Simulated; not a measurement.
# VSe6AgB2, PBE +U: a self-consistent calculation at fixed positions

Program: an electronic-structure code (development build), plane waves with its own PAW datasets. The cell is a known structure type with other elements put in, at an estimated volume. It was generated, and needn't be a real material.

## Input

Lengths are in Å, energies in eV and positions fractional. Keys for the starting density, mixing and convergence are left out.

```yaml
crystal:
  lattice:
    - [6.217953, 0.0, 0.0]
    - [3.108977, -5.404016, 0.0]
    - [1.98146, 0.0, -6.55465]
  atoms:
    - { symbol: V, position: [0.327, 0.346, 0.0], spin: 2.0 }
    - { symbol: Se, position: [0.3872, 0.6594, 0.7402] }
    - { symbol: Se, position: [0.9534, 0.6594, 0.2598] }
    - { symbol: Ag, position: [0.668, 0.664, 0.0] }
    - { symbol: Se, position: [0.7231, 0.0476, 0.7484] }
    - { symbol: Se, position: [0.2293, 0.0476, 0.2516] }
    - { symbol: B, position: [0.0511, 0.0, 0.8354] }
    - { symbol: B, position: [0.9489, 0.0, 0.1646] }
    - { symbol: Se, position: [0.5641, 0.3214, 0.2547] }
    - { symbol: Se, position: [0.1145, 0.3214, 0.7453] }
kpoints:
  mp_grid: { grid: [4, 4, 3], shift: [0.0, 0.5, 0.5] }
magnetization:
  spin_polarized: true
scf:
  occupations: { method: gaussian, width: 0.0922 }
hamiltonian:
  pseudopotentials: { kind: paw }
  xc: pbe
  hubbard:
    projectors: all-electron-ortho-atomic
    sites: [{ species: V, l: d, u: 7.62, j: 0.83 }]
    double_counting: amf
basis:
  ecutwfc: 420
```

## Result

- Free energy: -43632.5221 eV per cell, -4363.2522 eV per atom (its zero depends on the PAW datasets)
- Energy extrapolated to zero smearing: -43632.5103 eV per cell
- Valence electrons: 134
- k-points at the start of the run: 24 (the crystal's symmetry wasn't imposed)
- Spin: collinear
- Total spin moment of the cell: about 0.0 μB

Electrons near each atom are the smooth valence density's integral over a sphere (radii in Å: V 1.40, Se 1.40, Ag 1.40, B 1.15). The spheres may overlap, only waves up to 11 Å⁻¹ are summed, and the values aren't ionic charges. The spin moments are the program's own, from other spheres that don't overlap.

| Atom | Electrons | Spin moment, μB |
|---|---|---|
| V 1 | 12.22 | 0.00 |
| Se 2 | 14.95 | 0.01 |
| Se 3 | 14.95 | 0.00 |
| Ag 4 | 17.88 | -0.01 |
| Se 5 | 14.94 | -0.01 |
| Se 6 | 14.94 | 0.01 |
| B 7 | 2.58 | 0.00 |
| B 8 | 2.58 | 0.00 |
| Se 9 | 14.93 | -0.02 |
| Se 10 | 14.93 | -0.02 |

Eigenvalues of the Hubbard occupation matrices (spin up; spin down):

- V 1 3d: 0.04 0.07 0.23 0.51 0.98; 0.03 0.07 0.24 0.51 0.98

Long-wave Fourier components of the smooth valence density, as its integral over the cell times exp(-iG·r), in electrons:

| h k l | d, Å | Re | Im |
|---|---|---|---|
| 0 0 1 | 6.555 | 28.4 | 0.00 |
| 0 1 0 | 5.404 | -10.6 | -4.76 |
| 1 1 0 | 5.214 | -9.01 | 4.23 |
| 1 0 0 | 5.214 | -8.98 | -4.18 |
| 1 1 1 | 4.702 | -9.46 | -0.25 |
| 1 0 1 | 4.702 | -9.46 | 0.25 |
| 0 1 1 | 4.170 | -10.5 | 4.06 |
| 0 1 -1 | 4.170 | -10.6 | 4.03 |
| 1 1 -1 | 3.654 | -10.8 | -8.42 |
| 1 0 -1 | 3.654 | -10.8 | 8.43 |
| 0 0 2 | 3.277 | -47.4 | 0.00 |
| 1 1 2 | 3.159 | -12.3 | -12.0 |
| 1 0 2 | 3.159 | -12.3 | 12.0 |
| 1 2 0 | 3.082 | 22.4 | -0.41 |

This state isn't known to be the ground state.
